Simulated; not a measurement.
# Rb2Cl6Mo2, PBE: a self-consistent calculation at fixed positions

Program: an electronic-structure code (development build), plane waves with its own PAW datasets. The cell is a known structure type with other elements put in, then strained and with its atoms displaced. It was generated, and needn't be a real material.

## Input

Lengths are in Å, energies in eV and positions fractional. Keys for the starting density, mixing and convergence are left out.

```yaml
crystal:
  lattice:
    - [7.148208, 0.047677, -0.03578]
    - [-3.532814, 6.158265, -0.01116]
    - [-0.030371, -0.028472, 6.008953]
  atoms:
    - { symbol: Rb, position: [0.29767, 0.664861, 0.727534] }
    - { symbol: Rb, position: [0.717614, 0.344333, 0.248612] }
    - { symbol: Cl, position: [0.174306, 0.305643, 0.279425] }
    - { symbol: Cl, position: [0.811863, 0.152088, 0.776624] }
    - { symbol: Cl, position: [0.688626, 0.83946, 0.281028] }
    - { symbol: Cl, position: [0.825315, 0.634481, 0.699891] }
    - { symbol: Cl, position: [0.168124, 0.836208, 0.234848] }
    - { symbol: Cl, position: [0.309122, 0.140359, 0.726707] }
    - { symbol: Mo, position: [0.989841, 0.989042, 0.016219] }
    - { symbol: Mo, position: [0.997901, 0.029089, 0.496443] }
kpoints:
  mp_grid: { grid: [3, 3, 3], shift: [0.0, 0.0, 0.0] }
magnetization:
  spin_polarized: false
scf:
  occupations: { method: fermi_dirac }
  lower_state_search: "off"
hamiltonian:
  pseudopotentials: { kind: paw }
  xc: pbe
basis:
  ecutwfc: 420
```

## Result

- Free energy: -22932.4434 eV per cell, -2293.2443 eV per atom (its zero depends on the PAW datasets)
- Energy extrapolated to zero smearing: -22932.2416 eV per cell
- Valence electrons: 88
- k-points at the start of the run: 14
- Spin: not polarised

Electrons near each atom are the smooth valence density's integral over a sphere (radii in Å: Rb 1.40, Cl 1.28, Mo 1.40). The spheres may overlap, only waves up to 11 Å⁻¹ are summed, and the values aren't ionic charges.

| Atom | Electrons |
|---|---|
| Rb 1 | 7.44 |
| Rb 2 | 7.44 |
| Cl 3 | 6.43 |
| Cl 4 | 6.25 |
| Cl 5 | 6.36 |
| Cl 6 | 6.20 |
| Cl 7 | 6.27 |
| Cl 8 | 6.29 |
| Mo 9 | 12.54 |
| Mo 10 | 12.85 |

Long-wave Fourier components of the smooth valence density, as its integral over the cell times exp(-iG·r), in electrons:

| h k l | d, Å | Re | Im |
|---|---|---|---|
| 1 0 0 | 6.224 | 26.6 | 1.46 |
| 0 1 0 | 6.181 | 23.5 | -1.56 |
| 1 -1 0 | 6.152 | 20.2 | 0.67 |
| 0 0 1 | 6.008 | -4.39 | -1.68 |
| 1 0 -1 | 4.352 | -2.78 | 3.38 |
| 0 1 -1 | 4.329 | 3.34 | 2.66 |
| 1 -1 -1 | 4.307 | -1.62 | 1.56 |
| 1 0 1 | 4.294 | 3.20 | -1.52 |
| 1 -1 1 | 4.290 | -2.68 | -5.07 |
| 0 1 1 | 4.289 | -0.06 | -0.74 |
| 1 1 0 | 3.591 | 19.1 | -2.53 |
| 2 -1 0 | 3.574 | 17.9 | -0.08 |
| 1 -2 0 | 3.550 | 18.9 | 5.11 |
| 2 0 0 | 3.112 | -5.80 | 1.28 |

This state isn't known to be the ground state.
